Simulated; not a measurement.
# Yb2Sb2, PBE +U: a self-consistent calculation at fixed positions

Program: an electronic-structure code (development build), plane waves with its own PAW datasets. The cell is a known structure type with other elements put in, at an estimated volume. It was generated, and needn't be a real material.

## Input

Lengths are in Å, energies in eV and positions fractional. Keys for the starting density, mixing and convergence are left out.

```yaml
crystal:
  lattice:
    - [6.13282277, 3.06641138, 3.06641138]
    - [3.06641138, 6.13282277, 3.06641138]
    - [3.06641138, 3.06641138, 6.13282277]
  atoms:
    - { symbol: Yb, position: [0.0, 0.0, 0.0], spin: 1.0 }
    - { symbol: Yb, position: [0.5, 0.5, 0.5], spin: 1.0 }
    - { symbol: Sb, position: [0.25, 0.25, 0.25] }
    - { symbol: Sb, position: [0.75, 0.75, 0.75] }
kpoints:
  mp_grid: { grid: [5, 5, 5], shift: [0.5, 0.5, 0.5] }
magnetization:
  spin_polarized: true
scf:
  occupations: { method: fermi_dirac, width: 0.0973 }
hamiltonian:
  pseudopotentials: { kind: paw }
  xc: pbe
  hubbard:
    sites: [{ species: Yb, l: f, u_eff: 6.04 }]
    projectors: all-electron-ortho-atomic
basis:
  ecutwfc: 420
```

## Result

- Free energy: -40561.0131 eV per cell, -10140.2533 eV per atom (its zero depends on the PAW datasets)
- Energy extrapolated to zero smearing: -40560.9533 eV per cell
- Valence electrons: 78
- k-points at the start of the run: 19
- Spin: collinear, with every site's spin moment under 0.01 μB

Electrons near each atom are the smooth valence density's integral over a sphere (radii in Å: Yb 1.40, Sb 1.40). The spheres may overlap, only waves up to 11 Å⁻¹ are summed, and the values aren't ionic charges.

| Atom | Electrons |
|---|---|
| Yb 1 | 22.14 |
| Yb 2 | 22.14 |
| Sb 3 | 13.23 |
| Sb 4 | 13.23 |

Long-wave Fourier components of the smooth valence density, as its integral over the cell times exp(-iG·r), in electrons:

| h k l | d, Å | Re | Im |
|---|---|---|---|
| 1 0 1 | 3.541 | 15.8 | 0.00 |
| 1 1 0 | 3.541 | 15.8 | 0.00 |
| 0 1 1 | 3.541 | 15.8 | 0.00 |
| 2 2 2 | 3.541 | 15.8 | 0.00 |
| 2 1 1 | 3.066 | 51.5 | 0.00 |
| 1 1 2 | 3.066 | 51.5 | 0.00 |
| 1 2 1 | 3.066 | 51.5 | 0.00 |
| 0 1 -1 | 2.168 | 38.8 | 0.00 |
| 1 0 -1 | 2.168 | 38.8 | 0.00 |
| 1 -1 0 | 2.168 | 38.8 | 0.00 |
| 3 2 3 | 2.168 | 38.8 | 0.00 |
| 3 3 2 | 2.168 | 38.8 | 0.00 |
| 2 3 3 | 2.168 | 38.8 | 0.00 |
| 2 0 0 | 1.849 | 11.4 | 0.00 |

This state isn't known to be the ground state.
